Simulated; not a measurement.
# Al2H6, r2SCAN: a self-consistent calculation at fixed positions

Program: an electronic-structure code (development build), plane waves with its own PAW datasets. The cell is strained, with displaced atoms. It was generated, and needn't be a real material.

## Input

Lengths are in Å, energies in eV and positions fractional. Keys for the starting density, mixing and convergence are left out.

```yaml
crystal:
  lattice:
    - [4.131203, 0.038563, 0.009018]
    - [-2.032204, 3.611613, 0.008752]
    - [-2.046473, 1.204593, 3.688484]
  atoms:
    - { symbol: Al, position: [0.007657, 0.021147, 0.002475] }
    - { symbol: Al, position: [0.504531, 0.489057, 0.505078] }
    - { symbol: H, position: [0.885858, 0.742316, 0.751477] }
    - { symbol: H, position: [0.259265, 0.358059, 0.757279] }
    - { symbol: H, position: [0.626686, 0.117737, 0.763957] }
    - { symbol: H, position: [0.134782, 0.280432, 0.253838] }
    - { symbol: H, position: [0.751136, 0.623561, 0.253394] }
    - { symbol: H, position: [0.374935, 0.872968, 0.252845] }
kpoints:
  mp_grid: { grid: [5, 5, 5], shift: [0.0, 0.5, 0.5] }
magnetization:
  spin_polarized: false
scf:
  occupations: { method: fermi_dirac, width: 0.0222 }
  lower_state_search: "off"
hamiltonian:
  pseudopotentials: { kind: paw }
  xc: r2scan
basis:
  ecutwfc: 500
```

## Result

- Free energy: -1176.2350 eV per cell, -147.0294 eV per atom (its zero depends on the PAW datasets)
- Energy extrapolated to zero smearing: -1176.2350 eV per cell
- Valence electrons: 12
- k-points at the start of the run: 63
- Spin: not polarised

Electrons near each atom are the smooth valence density's integral over a sphere (radii in Å: Al 1.40, H 0.66). The spheres may overlap, only waves up to 11 Å⁻¹ are summed, and the values aren't ionic charges.

| Atom | Electrons |
|---|---|
| Al 1 | 2.95 |
| Al 2 | 3.12 |
| H 3 | 0.79 |
| H 4 | 0.84 |
| H 5 | 0.84 |
| H 6 | 0.83 |
| H 7 | 0.82 |
| H 8 | 0.81 |

Long-wave Fourier components of the smooth valence density, as its integral over the cell times exp(-iG·r), in electrons:

| h k l | d, Å | Re | Im |
|---|---|---|---|
| 0 0 1 | 3.688 | 0.06 | 0.01 |
| 1 0 0 | 3.447 | -0.04 | -0.08 |
| 0 1 0 | 3.442 | -0.14 | -0.15 |
| 1 -1 -1 | 3.391 | -0.25 | 0.01 |
| 0 1 1 | 3.045 | 1.75 | 0.08 |
| 1 0 -1 | 3.019 | 1.59 | -0.04 |
| 1 -1 0 | 2.995 | 1.53 | -0.06 |
| 1 0 1 | 2.206 | -0.67 | 0.03 |
| 0 1 -1 | 2.193 | -0.64 | -0.23 |
| 1 -1 -2 | 2.185 | -0.53 | 0.04 |
| 1 1 0 | 2.105 | -1.86 | 0.11 |
| 1 -2 -1 | 2.071 | -1.37 | -0.08 |
| 2 -1 -1 | 2.065 | -1.95 | 0.06 |
| 0 1 2 | 1.896 | 0.18 | 0.09 |

This state isn't known to be the ground state.
